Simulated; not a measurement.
# C2Al3Dy2, PBE: a self-consistent calculation at fixed positions

Program: an electronic-structure code (development build), plane waves with its own PAW datasets. The cell is a known structure type with other elements put in, at an estimated volume. It was generated, and needn't be a real material.

## Input

Lengths are in Å, energies in eV and positions fractional. Keys for the starting density, mixing and convergence are left out.

```yaml
crystal:
  lattice:
    - [0.0, 3.89883623, 0.0]
    - [4.90506471, -1.94941811, 0.0]
    - [1.21094484, 0.0, -6.25539744]
  atoms:
    - { symbol: C, position: [0.0933, 0.1866, 0.3604] }
    - { symbol: C, position: [0.9067, 0.8134, 0.6396] }
    - { symbol: Al, position: [0.3055, 0.611, 0.8658] }
    - { symbol: Al, position: [0.6945, 0.389, 0.1342] }
    - { symbol: Dy, position: [0.61961, 0.23922, 0.67754] }
    - { symbol: Dy, position: [0.38039, 0.76078, 0.32246] }
    - { symbol: Al, position: [0.0, 0.0, 0.0] }
kpoints:
  mp_grid: { grid: [5, 4, 3], shift: [0.0, 0.0, 0.5] }
magnetization:
  spin_polarized: true
scf:
  occupations: { method: gaussian, width: 0.1143 }
hamiltonian:
  pseudopotentials: { kind: paw }
  xc: pbe
basis:
  ecutwfc: 420
```

## Result

- Free energy: -23323.2130 eV per cell, -3331.8876 eV per atom (its zero depends on the PAW datasets)
- Energy extrapolated to zero smearing: -23323.1607 eV per cell
- Valence electrons: 57
- k-points at the start of the run: 31
- Spin: collinear
- Total spin moment of the cell: about 9.4 μB

Electrons near each atom are the smooth valence density's integral over a sphere (radii in Å: C 1.06, Al 1.40, Dy 1.40). The spheres may overlap, only waves up to 11 Å⁻¹ are summed, and the values aren't ionic charges. The spin moments are the program's own, from other spheres that don't overlap.

| Atom | Electrons | Spin moment, μB |
|---|---|---|
| C 1 | 3.33 | -0.03 |
| C 2 | 3.33 | -0.03 |
| Al 3 | 2.11 | -0.01 |
| Al 4 | 2.11 | -0.01 |
| Dy 5 | 17.86 | 4.70 |
| Dy 6 | 17.86 | 4.70 |
| Al 7 | 2.10 | -0.02 |

Long-wave Fourier components of the smooth valence density, as its integral over the cell times exp(-iG·r), in electrons:

| h k l | d, Å | Re | Im |
|---|---|---|---|
| 0 0 1 | 6.255 | -15.1 | 0.00 |
| 0 1 0 | 4.816 | 3.87 | 0.00 |
| 0 1 1 | 4.224 | 19.5 | 0.00 |
| 1 0 0 | 3.614 | -15.8 | 0.00 |
| 1 -1 0 | 3.614 | -15.8 | 0.00 |
| 0 1 -1 | 3.507 | -22.6 | 0.00 |
| 1 0 1 | 3.231 | -11.3 | 0.00 |
| 1 -1 -1 | 3.231 | -11.3 | 0.00 |
| 0 0 2 | 3.128 | -16.3 | 0.00 |
| 1 0 -1 | 3.037 | 22.7 | 0.00 |
| 1 -1 1 | 3.037 | 22.7 | 0.00 |
| 0 1 2 | 2.885 | -16.5 | 0.00 |
| 1 1 0 | 2.478 | 13.1 | 0.00 |
| 1 -2 0 | 2.478 | 13.1 | 0.00 |

This state isn't known to be the ground state. An open f shell has many self-consistent states, and a run often ends in a higher one.
